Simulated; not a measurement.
# Bi3KS4Br4, PBE: a self-consistent calculation at fixed positions

Program: an electronic-structure code (development build), plane waves with its own PAW datasets. The cell is a crystal's, with a point defect. It was generated, and needn't be a real material.

## Input

Lengths are in Å, energies in eV and positions fractional. Keys for the starting density, mixing and convergence are left out.

```yaml
crystal:
  lattice:
    - [8.060223, 0.044125, -0.000621]
    - [0.053368, 9.832235, -0.03275]
    - [-0.00031, -0.013539, 4.053238]
  atoms:
    - { symbol: Bi, position: [0.147718, 0.158757, 0.225476] }
    - { symbol: K, position: [0.85051, 0.854039, 0.730435] }
    - { symbol: Bi, position: [0.645298, 0.407362, 0.264932] }
    - { symbol: Bi, position: [0.395058, 0.631692, 0.738126] }
    - { symbol: S, position: [0.807403, 0.059268, 0.322713] }
    - { symbol: S, position: [0.185268, 0.96603, 0.778902] }
    - { symbol: S, position: [0.285156, 0.453694, 0.263035] }
    - { symbol: S, position: [0.664112, 0.542983, 0.758292] }
    - { symbol: Br, position: [0.489836, 0.809819, 0.270749] }
    - { symbol: Br, position: [0.523677, 0.196737, 0.751209] }
    - { symbol: Br, position: [0.964363, 0.656546, 0.230835] }
    - { symbol: Br, position: [0.02692, 0.342255, 0.712406] }
kpoints:
  mp_grid: { grid: [3, 2, 5], shift: [0.5, 0.0, 0.5] }
magnetization:
  spin_polarized: false
scf:
  occupations: { method: fermi_dirac }
  lower_state_search: "off"
hamiltonian:
  pseudopotentials: { kind: paw }
  xc: pbe
basis:
  ecutwfc: 420
```

## Result

- Free energy: -53470.2743 eV per cell, -4455.8562 eV per atom (its zero depends on the PAW datasets)
- Energy extrapolated to zero smearing: -53470.1148 eV per cell
- Valence electrons: 106
- k-points at the start of the run: 16
- Spin: not polarised

Electrons near each atom are the smooth valence density's integral over a sphere (radii in Å: Bi 1.40, K 1.40, S 1.32, Br 1.40). The spheres may overlap, only waves up to 11 Å⁻¹ are summed, and the values aren't ionic charges.

| Atom | Electrons |
|---|---|
| Bi 1 | 12.59 |
| K 2 | 7.97 |
| Bi 3 | 12.78 |
| Bi 4 | 12.83 |
| S 5 | 5.02 |
| S 6 | 5.13 |
| S 7 | 5.15 |
| S 8 | 5.67 |
| Br 9 | 6.10 |
| Br 10 | 5.98 |
| Br 11 | 6.05 |
| Br 12 | 6.07 |

Long-wave Fourier components of the smooth valence density, as its integral over the cell times exp(-iG·r), in electrons:

| h k l | d, Å | Re | Im |
|---|---|---|---|
| 0 1 0 | 9.832 | -11.0 | -3.47 |
| 1 0 0 | 8.060 | -5.86 | -1.49 |
| 1 1 0 | 6.267 | 14.0 | -10.6 |
| 1 -1 0 | 6.200 | 19.5 | 1.92 |
| 0 2 0 | 4.916 | 0.23 | -5.28 |
| 1 2 0 | 4.217 | -18.4 | 4.63 |
| 1 -2 0 | 4.177 | 14.0 | 4.17 |
| 0 0 1 | 4.053 | -3.04 | -3.37 |
| 2 0 0 | 4.030 | 0.91 | -5.75 |
| 0 1 -1 | 3.756 | 15.6 | -0.70 |
| 2 1 0 | 3.743 | -29.3 | 5.48 |
| 0 1 1 | 3.739 | -13.8 | 0.04 |
| 2 -1 0 | 3.715 | 21.6 | -3.99 |
| 1 0 -1 | 3.621 | -0.11 | 1.30 |

This state isn't known to be the ground state.
